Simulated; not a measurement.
# H2Lu2Cd6, a composed functional: a self-consistent calculation at fixed positions

Program: an electronic-structure code (development build), plane waves with its own PAW datasets. The cell is a known structure type with other elements put in, at an estimated volume. It was generated, and needn't be a real material.

## Input

Lengths are in Å, energies in eV and positions fractional. Keys for the starting density, mixing and convergence are left out.

```yaml
crystal:
  lattice:
    - [3.642896, 0.0, 0.0]
    - [1.821448, -5.910201, 0.0]
    - [0.0, 0.0, -8.972628]
  atoms:
    - { symbol: H, position: [0.74823, 0.50354, 0.75] }
    - { symbol: H, position: [0.25177, 0.49646, 0.25] }
    - { symbol: Lu, position: [0.0, 0.0, 0.0] }
    - { symbol: Lu, position: [0.0, 0.0, 0.5] }
    - { symbol: Cd, position: [0.35622, 0.28756, 0.93766] }
    - { symbol: Cd, position: [0.64378, 0.71244, 0.43766] }
    - { symbol: Cd, position: [0.64378, 0.71244, 0.06234] }
    - { symbol: Cd, position: [0.35622, 0.28756, 0.56234] }
    - { symbol: Cd, position: [0.08646, 0.82708, 0.75] }
    - { symbol: Cd, position: [0.91354, 0.17292, 0.25] }
kpoints:
  mp_grid: { grid: [4, 2, 1], shift: [0, 0, 0] }
magnetization:
  spin_polarized: false
scf:
  occupations: { method: fermi_dirac, width: 0.0375 }
hamiltonian:
  pseudopotentials: { kind: paw }
  xc:
    exchange: pbe
    correlation: pbe
    exx: [{ coeff: 0.205, omega: 0.55 }, { coeff: 0.091 }]
basis:
  ecutwfc: 420
```

## Result

The hybrid ran on the mesh above. Its free energy and density were then corrected to a 5×3×2 mesh, by adding the change that a PBE run showed between the two meshes.

- Free energy: -79024.3393 eV per cell, -7902.4339 eV per atom (its zero depends on the PAW datasets)
- Valence electrons: 172
- k-points at the start of the run: 6
- Spin: not polarised

Electrons near each atom are the smooth valence density's integral over a sphere (radii in Å: H 0.66, Lu 1.40, Cd 1.40). The spheres may overlap, only waves up to 11 Å⁻¹ are summed, and the values aren't ionic charges.

| Atom | Electrons |
|---|---|
| H 1 | 0.51 |
| H 2 | 0.51 |
| Lu 3 | 23.54 |
| Lu 4 | 23.54 |
| Cd 5 | 18.93 |
| Cd 6 | 18.93 |
| Cd 7 | 18.93 |
| Cd 8 | 18.93 |
| Cd 9 | 19.00 |
| Cd 10 | 19.00 |

Long-wave Fourier components of the smooth valence density, as its integral over the cell times exp(-iG·r), in electrons:

| h k l | d, Å | Re | Im |
|---|---|---|---|
| 0 1 0 | 5.910 | 42.7 | 0.00 |
| 0 1 1 | 4.936 | -4.90 | 0.00 |
| 0 1 -1 | 4.936 | 4.90 | 0.00 |
| 0 0 2 | 4.486 | 53.2 | 0.00 |
| 0 1 2 | 3.573 | 15.5 | 0.00 |
| 0 1 -2 | 3.573 | 15.5 | 0.00 |
| 1 0 0 | 3.481 | 25.7 | 0.00 |
| 1 1 0 | 3.481 | 25.8 | 0.00 |
| 1 0 1 | 3.246 | 30.0 | 0.00 |
| 1 0 -1 | 3.246 | -30.0 | 0.00 |
| 1 1 1 | 3.246 | -30.0 | 0.00 |
| 1 1 -1 | 3.246 | 30.0 | 0.00 |
| 0 2 0 | 2.955 | -27.0 | 0.00 |
| 0 2 1 | 2.807 | -29.9 | 0.00 |

This state isn't known to be the ground state.
